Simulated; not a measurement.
# N8Fe4, PBE: a self-consistent calculation at fixed positions

Program: an electronic-structure code (development build), plane waves with its own PAW datasets. The cell is a known structure type with other elements put in, then strained and with its atoms displaced. It was generated, and needn't be a real material.

## Input

Lengths are in Å, energies in eV and positions fractional. Keys for the starting density, mixing and convergence are left out.

```yaml
crystal:
  lattice:
    - [4.201881, 0.072261, 0.045964]
    - [-2.038361, 3.536125, -0.07699]
    - [0.074784, -0.101467, 6.776081]
  atoms:
    - { symbol: "N", position: [0.790859, 0.667256, 0.237835] }
    - { symbol: "N", position: [0.142512, 0.798907, 0.747323] }
    - { symbol: "N", position: [0.338465, 0.197891, 0.265351] }
    - { symbol: "N", position: [0.133921, 0.273645, 0.757762] }
    - { symbol: "N", position: [0.847117, 0.136038, 0.25938] }
    - { symbol: "N", position: [0.627228, 0.826201, 0.753147] }
    - { symbol: "N", position: [0.987819, 0.963389, 0.015188] }
    - { symbol: "N", position: [0.027751, 0.04526, 0.469558] }
    - { symbol: Fe, position: [0.379641, 0.712925, 0.072771] }
    - { symbol: Fe, position: [0.678669, 0.324417, 0.571689] }
    - { symbol: Fe, position: [0.316088, 0.694776, 0.449726] }
    - { symbol: Fe, position: [0.628664, 0.328067, 0.930112] }
kpoints:
  mp_grid: { grid: [5, 5, 3], shift: [0.5, 0.5, 0.5] }
magnetization:
  spin_polarized: false
scf:
  occupations: { method: fermi_dirac }
  lower_state_search: "off"
hamiltonian:
  pseudopotentials: { kind: paw }
  xc: pbe
basis:
  ecutwfc: 420
```

## Result

- Free energy: -20962.3987 eV per cell, -1746.8666 eV per atom (its zero depends on the PAW datasets)
- Energy extrapolated to zero smearing: -20962.1236 eV per cell
- Valence electrons: 104
- k-points at the start of the run: 38
- Spin: not polarised

Electrons near each atom are the smooth valence density's integral over a sphere (radii in Å: N 1.02, Fe 1.40). The spheres may overlap, only waves up to 11 Å⁻¹ are summed, and the values aren't ionic charges.

| Atom | Electrons |
|---|---|
| N 1 | 4.58 |
| N 2 | 4.50 |
| N 3 | 4.56 |
| N 4 | 4.45 |
| N 5 | 4.60 |
| N 6 | 4.49 |
| N 7 | 4.51 |
| N 8 | 4.60 |
| Fe 9 | 15.71 |
| Fe 10 | 15.66 |
| Fe 11 | 15.71 |
| Fe 12 | 15.65 |

Long-wave Fourier components of the smooth valence density, as its integral over the cell times exp(-iG·r), in electrons:

| h k l | d, Å | Re | Im |
|---|---|---|---|
| 0 0 1 | 6.772 | -0.77 | 0.39 |
| 1 0 0 | 3.676 | -17.8 | 0.43 |
| 0 1 0 | 3.569 | -7.51 | 1.63 |
| 1 -1 0 | 3.565 | -14.0 | -1.11 |
| 0 0 2 | 3.386 | 18.2 | -1.12 |
| 1 0 1 | 3.237 | -15.2 | 1.98 |
| 1 0 -1 | 3.225 | 3.60 | 2.66 |
| 1 -1 1 | 3.201 | 17.4 | -3.74 |
| 0 1 -1 | 3.198 | -10.8 | 4.66 |
| 0 1 1 | 3.119 | 12.4 | -0.68 |
| 1 -1 -1 | 3.111 | -4.85 | 1.62 |
| 1 -1 2 | 2.499 | -10.5 | 1.51 |
| 1 0 2 | 2.496 | -9.96 | -0.16 |
| 0 1 -2 | 2.495 | -11.6 | 1.57 |

This state isn't known to be the ground state.
